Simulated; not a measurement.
# F3KMn, HSE06: a self-consistent calculation at fixed positions

Program: an electronic-structure code (development build), plane waves with its own PAW datasets. The cell is strained, with displaced atoms. It was generated, and needn't be a real material.

## Input

Lengths are in Å, energies in eV and positions fractional. Keys for the starting density, mixing and convergence are left out.

```yaml
crystal:
  lattice:
    - [4.193162, -0.009725, -0.034012]
    - [-0.009725, 4.267374, 0.00895]
    - [-0.034012, 0.00895, 4.222892]
  atoms:
    - { symbol: F, position: [0.491132, 0.00181, 0.999395] }
    - { symbol: F, position: [0.007104, 0.500786, 0.000563] }
    - { symbol: F, position: [0.999305, 0.983466, 0.497058] }
    - { symbol: K, position: [0.490855, 0.500698, 0.502018] }
    - { symbol: Mn, position: [0.00102, 0.020994, 0.998718], spin: 4.5 }
kpoints:
  mp_grid: { grid: [3, 3, 3], shift: [0, 0, 0] }
magnetization:
  spin_polarized: true
scf:
  occupations: { method: fermi_dirac }
hamiltonian:
  pseudopotentials: { kind: paw }
  xc: hse06
basis:
  ecutwfc: 420
```

## Result

The hybrid ran on the mesh above. Its free energy and density were then corrected to a 4×4×4 mesh, by adding the change that a PBE run showed between the two meshes.

- Free energy: -7867.0992 eV per cell, -1573.4198 eV per atom (its zero depends on the PAW datasets)
- Valence electrons: 45
- k-points at the start of the run: 14
- Spin: collinear
- Total spin moment of the cell: about 5.0 μB

Electrons near each atom are the smooth valence density's integral over a sphere (radii in Å: F 0.96, K 1.40, Mn 1.40). The spheres may overlap, only waves up to 11 Å⁻¹ are summed, and the values aren't ionic charges. The spin moments are the program's own, from other spheres that don't overlap.

| Atom | Electrons | Spin moment, μB |
|---|---|---|
| F 1 | 6.76 | 0.06 |
| F 2 | 6.76 | 0.06 |
| F 3 | 6.76 | 0.06 |
| K 4 | 7.80 | 0.00 |
| Mn 5 | 14.13 | 4.21 |

Long-wave Fourier components of the smooth valence density, as its integral over the cell times exp(-iG·r), in electrons:

| h k l | d, Å | Re | Im |
|---|---|---|---|
| 0 1 0 | 4.267 | 11.8 | -0.93 |
| 0 0 1 | 4.222 | 11.9 | 0.06 |
| 1 0 0 | 4.193 | 11.9 | -1.06 |
| 0 1 1 | 3.008 | 9.79 | -2.05 |
| 1 0 -1 | 2.999 | 9.80 | -0.24 |
| 1 -1 0 | 2.998 | 9.70 | 0.90 |
| 0 1 -1 | 2.995 | 9.71 | -1.96 |
| 1 1 0 | 2.984 | 9.65 | -0.53 |
| 1 0 1 | 2.951 | 9.70 | -0.48 |
| 1 -1 -1 | 2.461 | -9.62 | 1.22 |
| 1 1 -1 | 2.447 | -9.61 | -2.01 |
| 1 -1 1 | 2.428 | -9.50 | 1.27 |
| 1 1 1 | 2.427 | -9.48 | -1.93 |
| 0 2 0 | 2.134 | 24.0 | -1.42 |

This state isn't known to be the ground state.
